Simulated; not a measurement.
# Co4C4O12, PBE +U: a self-consistent calculation at fixed positions

Program: an electronic-structure code (development build), plane waves with its own PAW datasets. The cell is a known structure type with other elements put in, at an estimated volume. It was generated, and needn't be a real material.

## Input

Lengths are in Å, energies in eV and positions fractional. Keys for the starting density, mixing and convergence are left out.

```yaml
crystal:
  lattice:
    - [2.32592809, 4.02862562, 0.0]
    - [6.97778428, -4.02862562, 0.0]
    - [-2.32592809, 1.34287554, 5.08443896]
  atoms:
    - { symbol: Co, position: [0.0, 0.0, 0.0], spin: 3.0 }
    - { symbol: Co, position: [0.5, 0.5, 0.0], spin: 3.0 }
    - { symbol: Co, position: [0.0, 0.5, 0.5], spin: -3.0 }
    - { symbol: Co, position: [0.5, 0.0, 0.5], spin: -3.0 }
    - { symbol: C, position: [0.0, 0.25, 0.75] }
    - { symbol: C, position: [0.5, 0.75, 0.75] }
    - { symbol: C, position: [0.0, 0.75, 0.25] }
    - { symbol: C, position: [0.5, 0.25, 0.25] }
    - { symbol: O, position: [0.1346, 0.3846, 0.75] }
    - { symbol: O, position: [0.6346, 0.8846, 0.75] }
    - { symbol: O, position: [0.1346, 0.1154, 0.75] }
    - { symbol: O, position: [0.6346, 0.6154, 0.75] }
    - { symbol: O, position: [0.2308, 0.75, 0.75] }
    - { symbol: O, position: [0.7308, 0.25, 0.75] }
    - { symbol: O, position: [0.3654, 0.1154, 0.25] }
    - { symbol: O, position: [0.8654, 0.6154, 0.25] }
    - { symbol: O, position: [0.3654, 0.3846, 0.25] }
    - { symbol: O, position: [0.8654, 0.8846, 0.25] }
    - { symbol: O, position: [0.2692, 0.75, 0.25] }
    - { symbol: O, position: [0.7692, 0.25, 0.25] }
kpoints:
  mp_grid: { grid: [4, 3, 4], shift: [0.5, 0.5, 0.5] }
magnetization:
  spin_polarized: true
scf:
  occupations: { method: fermi_dirac }
hamiltonian:
  pseudopotentials: { kind: paw }
  xc: pbe
  hubbard: { projectors: atomic, sites: [{ species: Co, l: d, u_eff: 4.38 }] }
basis:
  ecutwfc: 420
```

## Result

- Free energy: -28305.4992 eV per cell, -1415.2750 eV per atom (its zero depends on the PAW datasets)
- Energy extrapolated to zero smearing: -28305.4992 eV per cell
- Valence electrons: 156
- k-points at the start of the run: 24
- Spin: collinear
- Total spin moment of the cell: about 0.0 μB

Electrons near each atom are the smooth valence density's integral over a sphere (radii in Å: Co 1.39, C 1.06, O 0.95). The spheres may overlap, only waves up to 11 Å⁻¹ are summed, and the values aren't ionic charges. The spin moments are the program's own, from other spheres that don't overlap.

| Atom | Electrons | Spin moment, μB |
|---|---|---|
| Co 1 | 16.20 | 2.63 |
| Co 2 | 16.20 | 2.63 |
| Co 3 | 16.20 | -2.63 |
| Co 4 | 16.20 | -2.63 |
| C 5 | 6.38 | 0.00 |
| C 6 | 6.38 | 0.00 |
| C 7 | 6.38 | 0.00 |
| C 8 | 6.38 | 0.00 |
| O 9 | 6.05 | 0.00 |
| O 10 | 6.05 | 0.00 |
| O 11 | 6.05 | 0.00 |
| O 12 | 6.05 | 0.00 |
| O 13 | 6.05 | 0.00 |
| O 14 | 6.05 | 0.00 |
| O 15 | 6.05 | 0.00 |
| O 16 | 6.05 | 0.00 |
| O 17 | 6.05 | 0.00 |
| O 18 | 6.05 | 0.00 |
| O 19 | 6.05 | 0.00 |
| O 20 | 6.05 | 0.00 |

Long-wave Fourier components of the smooth valence density, as its integral over the cell times exp(-iG·r), in electrons:

| h k l | d, Å | Re | Im |
|---|---|---|---|
| 1 -1 1 | 3.562 | 29.1 | 0.00 |
| 0 2 0 | 3.562 | 29.1 | 0.00 |
| 1 1 -1 | 3.562 | 29.1 | 0.00 |
| 1 1 1 | 2.769 | 67.8 | 0.00 |
| 0 2 -2 | 2.769 | 67.8 | 0.00 |
| 1 -1 -1 | 2.769 | 67.8 | 0.00 |
| 0 0 2 | 2.542 | -8.76 | 0.00 |
| 1 3 -1 | 2.326 | 30.8 | 0.00 |
| 1 -3 1 | 2.326 | 30.8 | 0.00 |
| 2 0 0 | 2.326 | 30.8 | 0.00 |
| 1 -3 2 | 2.115 | -29.1 | 0.00 |
| 2 0 1 | 2.115 | 29.1 | 0.00 |
| 1 3 0 | 2.115 | -29.1 | 0.00 |
| 1 3 -2 | 2.115 | 29.1 | 0.00 |

This state isn't known to be the ground state.
